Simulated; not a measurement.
# Ca5Se5Pt3BPr, PBE: a self-consistent calculation at fixed positions

Program: an electronic-structure code (development build), plane waves with its own PAW datasets. The cell is a stack of two films. It was generated, and needn't be a real material.

## Input

Lengths are in Å, energies in eV and positions fractional. Keys for the starting density, mixing and convergence are left out.

```yaml
crystal:
  lattice:
    - [5.604794, 0.020771, 0.09953]
    - [-0.015475, -4.116592, 0.150811]
    - [0.28523, -0.580086, 16.470384]
  atoms:
    - { symbol: Ca, position: [0.5031, 0.55885, 0.072816] }
    - { symbol: Ca, position: [0.973303, 0.072672, 0.229444] }
    - { symbol: Ca, position: [0.481824, 0.534099, 0.363097] }
    - { symbol: Ca, position: [0.985405, 0.037685, 0.521633] }
    - { symbol: Ca, position: [0.518569, 0.588741, 0.660754] }
    - { symbol: Se, position: [0.991558, 0.564856, 0.076055] }
    - { symbol: Se, position: [0.457648, 0.092277, 0.21695] }
    - { symbol: Se, position: [0.95494, 0.547051, 0.355503] }
    - { symbol: Se, position: [0.491472, 0.091104, 0.519133] }
    - { symbol: Se, position: [0.97518, 0.585817, 0.656495] }
    - { symbol: Pt, position: [0.745044, 0.341794, 0.806305] }
    - { symbol: Pt, position: [0.759402, 0.842363, 0.909306] }
    - { symbol: B, position: [0.930104, 0.346858, 0.91215] }
    - { symbol: Pr, position: [0.24323, 0.848388, 0.80514] }
    - { symbol: Pt, position: [0.348914, 0.364372, 0.917285] }
kpoints:
  mp_grid: { grid: [3, 5, 2], shift: [0.5, 0.0, 0.5] }
magnetization:
  spin_polarized: false
scf:
  occupations: { method: fermi_dirac }
  lower_state_search: "off"
hamiltonian:
  pseudopotentials: { kind: paw }
  xc: pbe
basis:
  ecutwfc: 420
```

## Result

- Free energy: -81105.2552 eV per cell, -5407.0170 eV per atom (its zero depends on the PAW datasets)
- Energy extrapolated to zero smearing: -81104.9498 eV per cell
- Valence electrons: 200
- k-points at the start of the run: 15
- Spin: not polarised

Electrons near each atom are the smooth valence density's integral over a sphere (radii in Å: Ca 1.40, Se 1.40, Pt 1.40, B 1.15, Pr 1.40). The spheres may overlap, only waves up to 11 Å⁻¹ are summed, and the values aren't ionic charges.

| Atom | Electrons |
|---|---|
| Ca 1 | 8.46 |
| Ca 2 | 8.46 |
| Ca 3 | 8.43 |
| Ca 4 | 8.42 |
| Ca 5 | 8.60 |
| Se 6 | 14.96 |
| Se 7 | 15.10 |
| Se 8 | 15.13 |
| Se 9 | 15.09 |
| Se 10 | 15.12 |
| Pt 11 | 17.06 |
| Pt 12 | 16.99 |
| B 13 | 2.71 |
| Pr 14 | 10.46 |
| Pt 15 | 16.94 |

Long-wave Fourier components of the smooth valence density, as its integral over the cell times exp(-iG·r), in electrons:

| h k l | d, Å | Re | Im |
|---|---|---|---|
| 0 0 1 | 16.430 | 15.1 | 16.3 |
| 0 0 2 | 8.215 | -4.52 | 17.8 |
| 1 0 0 | 5.602 | -0.08 | 14.2 |
| 0 0 3 | 5.477 | -10.8 | 19.4 |
| 1 0 1 | 5.361 | -12.0 | 0.73 |
| 1 0 -1 | 5.246 | 7.93 | 2.31 |
| 1 0 2 | 4.707 | -12.9 | -9.00 |
| 1 0 -2 | 4.554 | 3.28 | 2.34 |
| 0 1 0 | 4.109 | -25.2 | -0.97 |
| 0 0 4 | 4.108 | -18.5 | -6.65 |
| 0 1 1 | 4.055 | -18.5 | -6.92 |
| 1 0 3 | 3.988 | 24.6 | -16.6 |
| 0 1 -1 | 3.920 | -7.12 | 11.2 |
| 1 0 -3 | 3.849 | 18.8 | 16.5 |

This state isn't known to be the ground state.
